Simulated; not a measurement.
# S4BeAl2, r2SCAN: a self-consistent calculation at fixed positions

Program: an electronic-structure code (development build), plane waves with its own PAW datasets. The cell is a known structure type with other elements put in, at an estimated volume. It was generated, and needn't be a real material.

## Input

Lengths are in Å, energies in eV and positions fractional. Keys for the starting density, mixing and convergence are left out.

```yaml
crystal:
  lattice:
    - [0.0, 5.333925, 0.0]
    - [5.333925, 0.0, 0.0]
    - [2.666962, 2.666962, -4.94663]
  atoms:
    - { symbol: S, position: [0.37, 0.38, 0.74] }
    - { symbol: S, position: [0.62, 0.11, 0.26] }
    - { symbol: S, position: [0.89, 0.88, 0.74] }
    - { symbol: S, position: [0.12, 0.63, 0.26] }
    - { symbol: Be, position: [0.5, 0.5, 0.0] }
    - { symbol: Al, position: [0.75, 0.25, 0.5] }
    - { symbol: Al, position: [0.0, 0.0, 0.0] }
kpoints:
  mp_grid: { grid: [4, 4, 4], shift: [0.0, 0.0, 0.5] }
magnetization:
  spin_polarized: false
scf:
  occupations: { method: fermi_dirac, width: 0.0779 }
  lower_state_search: "off"
hamiltonian:
  pseudopotentials: { kind: paw }
  xc: r2scan
basis:
  ecutwfc: 500
```

## Result

- Free energy: -4805.6215 eV per cell, -686.5174 eV per atom (its zero depends on the PAW datasets)
- Energy extrapolated to zero smearing: -4805.6215 eV per cell
- Valence electrons: 32
- k-points at the start of the run: 12
- Spin: not polarised

Electrons near each atom are the smooth valence density's integral over a sphere (radii in Å: S 1.32, Be 1.31, Al 1.40). The spheres may overlap, only waves up to 11 Å⁻¹ are summed, and the values aren't ionic charges.

| Atom | Electrons |
|---|---|
| S 1 | 5.48 |
| S 2 | 5.48 |
| S 3 | 5.48 |
| S 4 | 5.48 |
| Be 5 | 1.58 |
| Al 6 | 2.48 |
| Al 7 | 2.50 |

Long-wave Fourier components of the smooth valence density, as its integral over the cell times exp(-iG·r), in electrons:

| h k l | d, Å | Re | Im |
|---|---|---|---|
| 0 1 1 | 4.695 | 0.73 | 0.96 |
| 1 0 1 | 4.695 | 0.73 | -0.96 |
| 0 1 0 | 4.695 | 0.73 | -0.96 |
| 1 0 0 | 4.695 | 0.73 | 0.96 |
| 1 1 1 | 3.772 | 0.60 | 0.00 |
| 1 -1 0 | 3.772 | 0.60 | 0.00 |
| 1 1 2 | 2.999 | 1.34 | -10.7 |
| 1 1 0 | 2.999 | 1.34 | 10.7 |
| 1 -1 1 | 2.999 | 1.34 | 10.7 |
| 1 -1 -1 | 2.999 | 1.34 | -10.7 |
| 0 1 2 | 2.805 | -0.28 | -0.36 |
| 0 1 -1 | 2.805 | -0.28 | 0.36 |
| 1 0 2 | 2.805 | -0.28 | 0.36 |
| 1 0 -1 | 2.805 | -0.28 | -0.36 |

This state isn't known to be the ground state.
